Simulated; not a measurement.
# Cl8Re2Bi2, r2SCAN: a self-consistent calculation at fixed positions

Program: an electronic-structure code (development build), plane waves with its own PAW datasets. The cell is a known structure type with other elements put in, then strained and with its atoms displaced. It was generated, and needn't be a real material.

## Input

Lengths are in Å, energies in eV and positions fractional. Keys for the starting density, mixing and convergence are left out.

```yaml
crystal:
  lattice:
    - [4.73986, -0.074215, 0.031432]
    - [2.514088, -8.937219, -0.007522]
    - [-0.04531, -0.017246, -6.812499]
  atoms:
    - { symbol: Cl, position: [0.14566, 0.633493, 0.520938] }
    - { symbol: Cl, position: [0.853337, 0.378136, 0.025246] }
    - { symbol: Cl, position: [0.855103, 0.359261, 0.491092] }
    - { symbol: Cl, position: [0.197087, 0.635845, 0.985223] }
    - { symbol: Re, position: [0.036614, 0.844345, 0.745939] }
    - { symbol: Re, position: [0.962859, 0.1762, 0.23109] }
    - { symbol: Bi, position: [0.287518, 0.389281, 0.734277] }
    - { symbol: Bi, position: [0.692734, 0.623042, 0.222799] }
    - { symbol: Cl, position: [0.582497, 0.822391, 0.738431] }
    - { symbol: Cl, position: [0.379019, 0.181911, 0.233569] }
    - { symbol: Cl, position: [0.995181, 0.992099, 0.022788] }
    - { symbol: Cl, position: [0.935543, 0.004897, 0.487587] }
kpoints:
  mp_grid: { grid: [4, 2, 3], shift: [0.0, 0.0, 0.0] }
magnetization:
  spin_polarized: false
scf:
  occupations: { method: fermi_dirac }
  lower_state_search: "off"
hamiltonian:
  pseudopotentials: { kind: paw }
  xc: r2scan
basis:
  ecutwfc: 500
```

## Result

- Free energy: -55251.6761 eV per cell, -4604.3063 eV per atom (its zero depends on the PAW datasets)
- Energy extrapolated to zero smearing: -55251.5092 eV per cell
- Valence electrons: 116
- k-points at the start of the run: 14
- Spin: not polarised

Electrons near each atom are the smooth valence density's integral over a sphere (radii in Å: Cl 1.28, Re 1.40, Bi 1.40). The spheres may overlap, only waves up to 11 Å⁻¹ are summed, and the values aren't ionic charges.

| Atom | Electrons |
|---|---|
| Cl 1 | 6.30 |
| Cl 2 | 6.40 |
| Cl 3 | 6.30 |
| Cl 4 | 6.29 |
| Re 5 | 13.86 |
| Re 6 | 14.31 |
| Bi 7 | 12.68 |
| Bi 8 | 12.68 |
| Cl 9 | 6.41 |
| Cl 10 | 6.69 |
| Cl 11 | 6.53 |
| Cl 12 | 6.44 |

Long-wave Fourier components of the smooth valence density, as its integral over the cell times exp(-iG·r), in electrons:

| h k l | d, Å | Re | Im |
|---|---|---|---|
| 0 1 0 | 8.897 | -5.08 | 0.16 |
| 0 0 1 | 6.812 | 2.20 | -1.05 |
| 0 1 1 | 5.423 | -17.6 | 0.38 |
| 0 1 -1 | 5.394 | 16.7 | 1.13 |
| 1 1 0 | 4.615 | 12.5 | -0.51 |
| 1 0 0 | 4.542 | 28.2 | 0.12 |
| 0 2 0 | 4.448 | -7.00 | 1.61 |
| 1 1 -1 | 3.841 | 31.0 | -5.10 |
| 1 0 -1 | 3.804 | -19.7 | 0.47 |
| 1 1 1 | 3.800 | -28.1 | -4.71 |
| 1 2 0 | 3.761 | 5.49 | 4.18 |
| 1 0 1 | 3.755 | 18.6 | -0.62 |
| 0 2 1 | 3.734 | -40.6 | -0.81 |
| 0 2 -1 | 3.715 | 40.4 | -6.30 |

This state isn't known to be the ground state.
